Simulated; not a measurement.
# P4Sc4, PBEsol: a self-consistent calculation at fixed positions

Program: an electronic-structure code (development build), plane waves with its own PAW datasets. The cell is a slab in vacuum. It was generated, and needn't be a real material.

## Input

Lengths are in Å, energies in eV and positions fractional. Keys for the starting density, mixing and convergence are left out.

```yaml
crystal:
  lattice:
    - [3.6906, 0.0, 0.0]
    - [1.723868, 3.227642, 0.0]
    - [0.0, 0.0, 28.29760174]
  atoms:
    - { symbol: P, position: [0.703032, 0.795682, 0.35808537] }
    - { symbol: P, position: [0.062453, 0.035497, 0.47336667] }
    - { symbol: P, position: [0.416567, 0.454058, 0.59008588] }
    - { symbol: P, position: [0.606463, 0.885429, 0.69962119] }
    - { symbol: Sc, position: [0.104162, 0.078991, 0.30037881] }
    - { symbol: Sc, position: [0.437543, 0.387177, 0.41871547] }
    - { symbol: Sc, position: [0.808326, 0.678901, 0.52769033] }
    - { symbol: Sc, position: [0.153384, 0.996273, 0.64062714] }
kpoints:
  mp_grid: { grid: [6, 6, 1], shift: [0.5, 0.0, 0.0] }
magnetization:
  spin_polarized: false
scf:
  occupations: { method: methfessel_paxton, width: 0.1887 }
  lower_state_search: "off"
hamiltonian:
  pseudopotentials: { kind: paw }
  xc: pbesol
efield:
  axis: 3
  dipole_correction: true
  amplitude: -0.093
basis:
  ecutwfc: 420
```

## Result

- Free energy: -11411.4004 eV per cell, -1426.4251 eV per atom (its zero depends on the PAW datasets)
- Energy extrapolated to zero smearing: -11411.3998 eV per cell
- Valence electrons: 64
- k-points at the start of the run: 18
- Spin: not polarised

Electrons near each atom are the smooth valence density's integral over a sphere (radii in Å: P 1.39, Sc 1.40). The spheres may overlap, only waves up to 11 Å⁻¹ are summed, and the values aren't ionic charges.

| Atom | Electrons |
|---|---|
| P 1 | 4.57 |
| P 2 | 4.71 |
| P 3 | 4.69 |
| P 4 | 4.19 |
| Sc 5 | 9.38 |
| Sc 6 | 9.59 |
| Sc 7 | 9.60 |
| Sc 8 | 9.94 |

Long-wave Fourier components of the smooth valence density, as the integral over the cell of the density times exp(-iG·r), in electrons:

| h k l | d, Å | Re | Im |
|---|---|---|---|
| 0 0 1 | 28.298 | -44.3 | -2.66 |
| 0 0 2 | 14.149 | 6.62 | 0.42 |
| 0 0 3 | 9.432 | 12.4 | 3.22 |
| 0 0 4 | 7.074 | -5.10 | -1.51 |
| 0 0 5 | 5.660 | -6.36 | -4.59 |
| 0 0 6 | 4.716 | 5.02 | 6.26 |
| 0 0 7 | 4.043 | 2.83 | 1.89 |
| 0 0 8 | 3.537 | -4.01 | -13.9 |
| 1 0 0 | 3.255 | 3.15 | -4.52 |
| 1 0 1 | 3.234 | -1.52 | 0.02 |
| 1 0 -1 | 3.234 | 0.44 | 1.79 |
| 0 1 0 | 3.228 | 6.77 | 1.08 |
| 0 1 1 | 3.207 | -5.78 | -0.75 |
| 0 1 -1 | 3.207 | 5.69 | -3.28 |

This state isn't known to be the ground state.
